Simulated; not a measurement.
# Pt4Cd4Sr4, a composed functional: a self-consistent calculation at fixed positions

Program: an electronic-structure code (development build), plane waves with its own PAW datasets. The cell is strained, with displaced atoms. It was generated, and needn't be a real material.

## Input

Lengths are in Å, energies in eV and positions fractional. Keys for the starting density, mixing and convergence are left out.

```yaml
crystal:
  lattice:
    - [7.605353, 0.003589, -0.026844]
    - [0.002121, 4.505287, 0.001624]
    - [-0.030613, 0.003133, 8.709039]
  atoms:
    - { symbol: Pt, position: [0.262459, 0.274635, 0.42053] }
    - { symbol: Pt, position: [0.243406, 0.77275, 0.865967] }
    - { symbol: Pt, position: [0.744465, 0.21181, 0.106656] }
    - { symbol: Pt, position: [0.729348, 0.74901, 0.62453] }
    - { symbol: Cd, position: [0.121455, 0.312583, 0.068721] }
    - { symbol: Cd, position: [0.335789, 0.72508, 0.563029] }
    - { symbol: Cd, position: [0.623055, 0.281532, 0.43354] }
    - { symbol: Cd, position: [0.887479, 0.708061, 0.939339] }
    - { symbol: Sr, position: [0.005508, 0.19311, 0.670833] }
    - { symbol: Sr, position: [0.483018, 0.750772, 0.194088] }
    - { symbol: Sr, position: [0.510462, 0.228028, 0.781156] }
    - { symbol: Sr, position: [0.945506, 0.718269, 0.312022] }
kpoints:
  mp_grid: { grid: [3, 4, 2], shift: [0.5, 0.5, 0.0] }
magnetization:
  spin_polarized: false
scf:
  occupations: { method: fermi_dirac }
  lower_state_search: "off"
hamiltonian:
  pseudopotentials: { kind: paw }
  xc: { exchange: rpbe, correlation: pbe }
basis:
  ecutwfc: 420
```

## Result

- Free energy: -97408.1643 eV per cell, -8117.3470 eV per atom (its zero depends on the PAW datasets)
- Energy extrapolated to zero smearing: -97408.0728 eV per cell
- Valence electrons: 192
- k-points at the start of the run: 12
- Spin: not polarised

Electrons near each atom are the smooth valence density's integral over a sphere (radii in Å: Pt 1.40, Cd 1.40, Sr 1.40). The spheres may overlap, only waves up to 11 Å⁻¹ are summed, and the values aren't ionic charges.

| Atom | Electrons |
|---|---|
| Pt 1 | 17.04 |
| Pt 2 | 16.94 |
| Pt 3 | 16.92 |
| Pt 4 | 16.95 |
| Cd 5 | 18.74 |
| Cd 6 | 18.99 |
| Cd 7 | 18.83 |
| Cd 8 | 18.80 |
| Sr 9 | 8.12 |
| Sr 10 | 8.06 |
| Sr 11 | 8.10 |
| Sr 12 | 8.07 |

Long-wave Fourier components of the smooth valence density, as its integral over the cell times exp(-iG·r), in electrons:

| h k l | d, Å | Re | Im |
|---|---|---|---|
| 0 0 1 | 8.709 | -5.17 | 4.69 |
| 1 0 0 | 7.605 | 0.94 | -1.60 |
| 1 0 -1 | 5.748 | 30.2 | 4.83 |
| 1 0 1 | 5.708 | 41.8 | 6.75 |
| 0 1 0 | 4.505 | -11.3 | 1.55 |
| 0 0 2 | 4.354 | 34.7 | -5.30 |
| 0 1 1 | 4.003 | -34.6 | 8.37 |
| 0 1 -1 | 4.000 | 36.9 | -2.72 |
| 1 1 0 | 3.878 | -0.92 | 8.53 |
| 1 -1 0 | 3.875 | -6.49 | -0.01 |
| 2 0 0 | 3.803 | -33.7 | -1.53 |
| 1 0 -2 | 3.790 | -10.5 | -4.81 |
| 1 0 2 | 3.767 | 19.9 | -6.06 |
| 1 1 -1 | 3.546 | -14.1 | -3.44 |

This state isn't known to be the ground state.
